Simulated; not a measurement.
# Ru4As4, a composed functional: a self-consistent calculation at fixed positions

Program: an electronic-structure code (development build), plane waves with its own PAW datasets. The cell is a known structure type with other elements put in, at an estimated volume. It was generated, and needn't be a real material.

## Input

Lengths are in Å, energies in eV and positions fractional. Keys for the starting density, mixing and convergence are left out.

```yaml
crystal:
  lattice:
    - [5.407872, 0.0, 0.0]
    - [0.0, 6.003119, 0.0]
    - [0.0, 0.0, 3.568927]
  atoms:
    - { symbol: Ru, position: [0.002, 0.2002, 0.25] }
    - { symbol: Ru, position: [0.998, 0.7998, 0.75] }
    - { symbol: Ru, position: [0.502, 0.2998, 0.25] }
    - { symbol: Ru, position: [0.498, 0.7002, 0.75] }
    - { symbol: As, position: [0.1996, 0.5867, 0.25] }
    - { symbol: As, position: [0.8004, 0.4133, 0.75] }
    - { symbol: As, position: [0.6996, 0.9133, 0.25] }
    - { symbol: As, position: [0.3004, 0.0867, 0.75] }
kpoints:
  mp_grid: { grid: [2, 2, 4], shift: [0, 0, 0] }
magnetization:
  spin_polarized: false
scf:
  occupations: { method: fermi_dirac, width: 0.0241 }
hamiltonian:
  pseudopotentials: { kind: paw }
  xc: { exchange: pbesol, correlation: pbesol, exx: { coeff: 0.088 } }
basis:
  ecutwfc: 420
```

## Result

The hybrid ran on the mesh above. Its free energy and density were then corrected to a 4×3×5 mesh, by adding the change that a PBEsol run showed between the two meshes.

- Free energy: -42565.6102 eV per cell, -5320.7013 eV per atom (its zero depends on the PAW datasets)
- Valence electrons: 124
- k-points at the start of the run: 12
- Spin: not polarised

Electrons near each atom are the smooth valence density's integral over a sphere (radii in Å: Ru 1.40, As 1.40). The spheres may overlap, only waves up to 11 Å⁻¹ are summed, and the values aren't ionic charges.

| Atom | Electrons |
|---|---|
| Ru 1 | 15.61 |
| Ru 2 | 15.61 |
| Ru 3 | 15.61 |
| Ru 4 | 15.61 |
| As 5 | 14.61 |
| As 6 | 14.61 |
| As 7 | 14.61 |
| As 8 | 14.61 |

Long-wave Fourier components of the smooth valence density, as its integral over the cell times exp(-iG·r), in electrons:

| h k l | d, Å | Re | Im |
|---|---|---|---|
| 1 1 0 | 4.018 | 2.20 | 0.00 |
| 1 -1 0 | 4.018 | 2.20 | 0.00 |
| 0 1 1 | 3.068 | -16.5 | 0.00 |
| 0 1 -1 | 3.068 | 16.5 | 0.00 |
| 0 2 0 | 3.002 | -12.9 | 0.00 |
| 2 0 0 | 2.704 | 4.92 | 0.00 |
| 1 1 1 | 2.668 | 29.8 | 0.00 |
| 1 1 -1 | 2.668 | -29.8 | 0.00 |
| 1 -1 1 | 2.668 | 29.8 | 0.00 |
| 1 -1 -1 | 2.668 | -29.8 | 0.00 |
| 1 2 0 | 2.624 | -30.8 | 0.00 |
| 1 -2 0 | 2.624 | 30.8 | 0.00 |
| 2 1 0 | 2.465 | 9.97 | 0.00 |
| 2 -1 0 | 2.465 | -9.97 | 0.00 |

This state isn't known to be the ground state.
